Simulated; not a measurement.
# C3Li9, r2SCAN: a self-consistent calculation at fixed positions

Program: an electronic-structure code (development build), plane waves with its own PAW datasets. The cell is a slab in vacuum. It was generated, and needn't be a real material.

## Input

Lengths are in Å, energies in eV and positions fractional. Keys for the starting density, mixing and convergence are left out.

```yaml
crystal:
  lattice:
    - [3.849606, 0.0, 0.0]
    - [0.050685, -3.592829, 0.0]
    - [0.0, 0.0, 25.57026923]
  atoms:
    - { symbol: C, position: [0.014608, 0.405149, 0.41265729] }
    - { symbol: C, position: [0.074489, 0.901964, 0.54108501] }
    - { symbol: C, position: [0.091356, 0.412825, 0.6675827] }
    - { symbol: Li, position: [0.552758, 0.433166, 0.41196289] }
    - { symbol: Li, position: [0.543168, 0.897225, 0.54220884] }
    - { symbol: Li, position: [0.539496, 0.405597, 0.66464632] }
    - { symbol: Li, position: [0.990606, 0.453511, 0.33241731] }
    - { symbol: Li, position: [0.021673, 0.934833, 0.45755376] }
    - { symbol: Li, position: [0.100097, 0.387815, 0.58100081] }
    - { symbol: Li, position: [0.032744, 0.937074, 0.36577325] }
    - { symbol: Li, position: [0.078564, 0.443126, 0.49702797] }
    - { symbol: Li, position: [0.079642, 0.928876, 0.61954242] }
kpoints:
  mp_grid: { grid: [5, 5, 1], shift: [0.5, 0.0, 0.0] }
magnetization:
  spin_polarized: false
scf:
  occupations: { method: cold, width: 0.0447 }
  lower_state_search: "off"
hamiltonian:
  pseudopotentials: { kind: paw }
  xc: r2scan
efield:
  axis: 3
  dipole_correction: true
basis:
  ecutwfc: 500
```

## Result

- Free energy: -2590.3054 eV per cell, -215.8588 eV per atom (its zero depends on the PAW datasets)
- Energy extrapolated to zero smearing: -2590.3043 eV per cell
- Valence electrons: 39
- k-points at the start of the run: 13
- Spin: not polarised

Electrons near each atom are the smooth valence density's integral over a sphere (radii in Å: C 1.06, Li 1.40). The spheres may overlap, only waves up to 11 Å⁻¹ are summed, and the values aren't ionic charges.

| Atom | Electrons |
|---|---|
| C 1 | 3.62 |
| C 2 | 3.65 |
| C 3 | 3.34 |
| Li 4 | 3.48 |
| Li 5 | 3.46 |
| Li 6 | 3.43 |
| Li 7 | 2.83 |
| Li 8 | 3.31 |
| Li 9 | 3.44 |
| Li 10 | 3.06 |
| Li 11 | 3.37 |
| Li 12 | 3.32 |

Long-wave Fourier components of the smooth valence density, as its integral over the cell times exp(-iG·r), in electrons:

| h k l | d, Å | Re | Im |
|---|---|---|---|
| 0 0 1 | 25.570 | -30.2 | 2.03 |
| 0 0 2 | 12.785 | 11.0 | -1.61 |
| 0 0 3 | 8.523 | 4.23 | -0.79 |
| 0 0 4 | 6.393 | -7.38 | 2.05 |
| 0 0 5 | 5.114 | 2.23 | 0.04 |
| 0 0 6 | 4.262 | 2.19 | -4.17 |
| 1 0 0 | 3.849 | 14.0 | -5.48 |
| 1 0 1 | 3.806 | -8.66 | 2.74 |
| 1 0 -1 | 3.806 | -13.5 | 6.03 |
| 1 0 2 | 3.686 | 1.15 | -0.14 |
| 1 0 -2 | 3.686 | 7.65 | -3.80 |
| 0 0 7 | 3.653 | -1.02 | 6.79 |
| 0 1 0 | 3.593 | -4.22 | -2.36 |
| 0 1 1 | 3.558 | 2.16 | 0.96 |

This state isn't known to be the ground state.
